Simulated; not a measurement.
# AlAs, PBEsol: a self-consistent calculation at fixed positions

Program: an electronic-structure code (development build), plane waves with its own PAW datasets. The cell matches entry 1540257 of the Crystallography Open Database, at 1.013 times its volume per atom.

## Input

Lengths are in Å, energies in eV and positions fractional. Keys for the starting density, mixing and convergence are left out.

```yaml
crystal:
  lattice:
    - [0.0, 2.84287325, 2.84287325]
    - [2.84287325, 0.0, 2.84287325]
    - [2.84287325, 2.84287325, 0.0]
  atoms:
    - { symbol: Al, position: [0.0, 0.0, 0.0] }
    - { symbol: As, position: [0.25, 0.25, 0.25] }
kpoints:
  mp_grid: { grid: [6, 6, 6], shift: [0.0, 0.0, 0.0] }
magnetization:
  spin_polarized: false
scf:
  occupations: { method: fermi_dirac }
  lower_state_search: "off"
hamiltonian:
  pseudopotentials: { kind: paw }
  xc: pbesol
basis:
  ecutwfc: 420
```

## Result

- Free energy: -5338.4307 eV per cell, -2669.2154 eV per atom (its zero depends on the PAW datasets)
- Energy extrapolated to zero smearing: -5338.4307 eV per cell
- Valence electrons: 18
- k-points at the start of the run: 16
- Spin: not polarised

Electrons near each atom are the smooth valence density's integral over a sphere (radii in Å: Al 1.40, As 1.40). The spheres may overlap, only waves up to 11 Å⁻¹ are summed, and the values aren't ionic charges.

| Atom | Electrons |
|---|---|
| Al 1 | 2.19 |
| As 2 | 14.31 |

Long-wave Fourier components of the smooth valence density, as its integral over the cell times exp(-iG·r), in electrons:

| h k l | d, Å | Re | Im |
|---|---|---|---|
| 0 0 1 | 3.283 | 0.66 | -10.7 |
| 0 1 0 | 3.283 | 0.66 | -10.7 |
| 1 0 0 | 3.283 | 0.66 | -10.7 |
| 1 1 1 | 3.283 | 0.66 | 10.7 |
| 0 1 1 | 2.843 | -9.36 | 0.00 |
| 1 0 1 | 2.843 | -9.36 | 0.00 |
| 1 1 0 | 2.843 | -9.36 | 0.00 |
| 0 1 -1 | 2.010 | 7.05 | 0.00 |
| 1 0 -1 | 2.010 | 7.05 | 0.00 |
| 1 1 2 | 2.010 | 7.05 | 0.00 |
| 1 2 1 | 2.010 | 7.05 | 0.00 |
| 1 -1 0 | 2.010 | 7.05 | 0.00 |
| 2 1 1 | 2.010 | 7.05 | 0.00 |
| 0 1 2 | 1.714 | -0.20 | 5.94 |

This state isn't known to be the ground state.
